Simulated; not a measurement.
# Ru2Cr2, a composed functional: a self-consistent calculation at fixed positions

Program: an electronic-structure code (development build), plane waves with its own PAW datasets. The cell is a crystal's, with a point defect. It was generated, and needn't be a real material.

## Input

Lengths are in Å, energies in eV and positions fractional. Keys for the starting density, mixing and convergence are left out.

```yaml
crystal:
  lattice:
    - [2.983058, 0.008701, -3.105114]
    - [0.002729, 2.947276, -0.005972]
    - [2.981984, -0.003244, 3.104041]
  atoms:
    - { symbol: Ru, position: [0.017997, 0.961839, 0.988883], spin: 2.0 }
    - { symbol: Cr, position: [0.532755, 0.983213, 0.515512], spin: 3.0 }
    - { symbol: Cr, position: [0.99274, 0.530398, 0.519388], spin: 3.0 }
    - { symbol: Ru, position: [0.478042, 0.498378, 0.976971], spin: 2.0 }
kpoints:
  mp_grid: { grid: [4, 6, 4], shift: [0, 0, 0] }
magnetization:
  spin_polarized: true
scf:
  occupations: { method: fermi_dirac }
hamiltonian:
  pseudopotentials: { kind: paw }
  xc:
    exchange: pbe
    correlation: pbe
    exx: { coeff: 0.148, omega: 0.279 }
basis:
  ecutwfc: 420
```

## Result

- Free energy: -18511.8266 eV per cell, -4627.9566 eV per atom (its zero depends on the PAW datasets)
- Energy extrapolated to zero smearing: -18511.7596 eV per cell
- Valence electrons: 60
- k-points at the start of the run: 52
- Spin: collinear
- Total spin moment of the cell: about 0.1 μB

Electrons near each atom are the smooth valence density's integral over a sphere (radii in Å: Ru 1.40, Cr 1.40). The spheres may overlap, only waves up to 11 Å⁻¹ are summed, and the values aren't ionic charges. The spin moments are the program's own, from other spheres that don't overlap.

| Atom | Electrons | Spin moment, μB |
|---|---|---|
| Ru 1 | 15.47 | 0.07 |
| Cr 2 | 13.62 | -2.68 |
| Cr 3 | 13.66 | 2.68 |
| Ru 4 | 15.45 | -0.01 |

Long-wave Fourier components of the smooth valence density, as its integral over the cell times exp(-iG·r), in electrons:

| h k l | d, Å | Re | Im |
|---|---|---|---|
| 1 0 0 | 4.302 | 0.27 | -0.25 |
| 0 0 1 | 4.301 | 2.05 | 5.16 |
| 1 0 -1 | 3.105 | -0.09 | -4.42 |
| 1 0 1 | 2.982 | -0.03 | -5.23 |
| 0 1 0 | 2.947 | -0.16 | 4.95 |
| 1 1 0 | 2.436 | -0.66 | 4.09 |
| 0 1 -1 | 2.433 | 0.12 | 0.17 |
| 0 1 1 | 2.430 | -0.66 | -1.37 |
| 1 -1 0 | 2.427 | -0.55 | -1.11 |
| 2 0 0 | 2.151 | 26.0 | -1.88 |
| 0 0 2 | 2.150 | 26.3 | -0.38 |
| 1 1 -1 | 2.142 | 27.0 | 0.19 |
| 1 -1 -1 | 2.133 | 25.7 | -1.75 |
| 1 1 1 | 2.098 | 25.5 | -0.20 |

This state isn't known to be the ground state.
